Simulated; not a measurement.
# RbZn4Cl3, PBE0: a self-consistent calculation at fixed positions

Program: an electronic-structure code (development build), plane waves with its own PAW datasets. The cell is a known structure type with other elements put in, then strained and with its atoms displaced. It was generated, and needn't be a real material.

## Input

Lengths are in Å, energies in eV and positions fractional. Keys for the starting density, mixing and convergence are left out.

```yaml
crystal:
  lattice:
    - [4.299761, 0.09773, 0.09293]
    - [0.09773, 4.256671, 0.060294]
    - [0.235078, 0.15252, 11.112208]
  atoms:
    - { symbol: Rb, position: [0.012635, 0.999837, 0.498366] }
    - { symbol: Zn, position: [0.018174, 0.482702, 0.155024] }
    - { symbol: Zn, position: [0.500463, 0.019142, 0.151579] }
    - { symbol: Zn, position: [0.975782, 0.503076, 0.847716] }
    - { symbol: Zn, position: [0.49644, 0.993298, 0.851147] }
    - { symbol: Cl, position: [0.522154, 0.481516, 0.280977] }
    - { symbol: Cl, position: [0.504462, 0.500699, 0.710616] }
    - { symbol: Cl, position: [0.004396, 0.971607, 0.999738] }
kpoints:
  mp_grid: { grid: [3, 3, 1], shift: [0, 0, 0] }
magnetization:
  spin_polarized: false
scf:
  occupations: { method: gaussian, width: 0.0671 }
hamiltonian:
  pseudopotentials: { kind: paw }
  xc: pbe0
basis:
  ecutwfc: 420
```

## Result

The hybrid ran on the mesh above. Its free energy and density were then corrected to a 4×4×2 mesh, by adding the change that a PBE run showed between the two meshes.

- Free energy: -19786.3419 eV per cell, -2473.2927 eV per atom (its zero depends on the PAW datasets)
- Valence electrons: 78
- k-points at the start of the run: 5
- Spin: not polarised

Electrons near each atom are the smooth valence density's integral over a sphere (radii in Å: Rb 1.40, Zn 1.40, Cl 1.28). The spheres may overlap, only waves up to 11 Å⁻¹ are summed, and the values aren't ionic charges.

| Atom | Electrons |
|---|---|
| Rb 1 | 7.44 |
| Zn 2 | 11.06 |
| Zn 3 | 11.07 |
| Zn 4 | 11.03 |
| Zn 5 | 11.03 |
| Cl 6 | 6.27 |
| Cl 7 | 6.23 |
| Cl 8 | 6.21 |

Long-wave Fourier components of the smooth valence density, as its integral over the cell times exp(-iG·r), in electrons:

| h k l | d, Å | Re | Im |
|---|---|---|---|
| 0 0 1 | 11.102 | 22.4 | -0.36 |
| 0 0 2 | 5.551 | -12.0 | -0.16 |
| 1 0 0 | 4.294 | 0.60 | 0.39 |
| 0 1 0 | 4.252 | 0.68 | -1.35 |
| 1 0 1 | 4.062 | -0.55 | 0.13 |
| 0 1 1 | 4.006 | -1.20 | -0.04 |
| 1 0 -1 | 3.949 | 2.37 | 0.33 |
| 0 1 -1 | 3.936 | 4.54 | 0.07 |
| 0 0 3 | 3.700 | -31.0 | 1.25 |
| 1 0 2 | 3.467 | 13.5 | -0.65 |
| 0 1 2 | 3.420 | 14.8 | 2.24 |
| 0 1 -2 | 3.333 | 18.9 | 1.21 |
| 1 0 -2 | 3.329 | 17.3 | -1.61 |
| 1 1 0 | 3.091 | -18.9 | -0.62 |

This state isn't known to be the ground state.
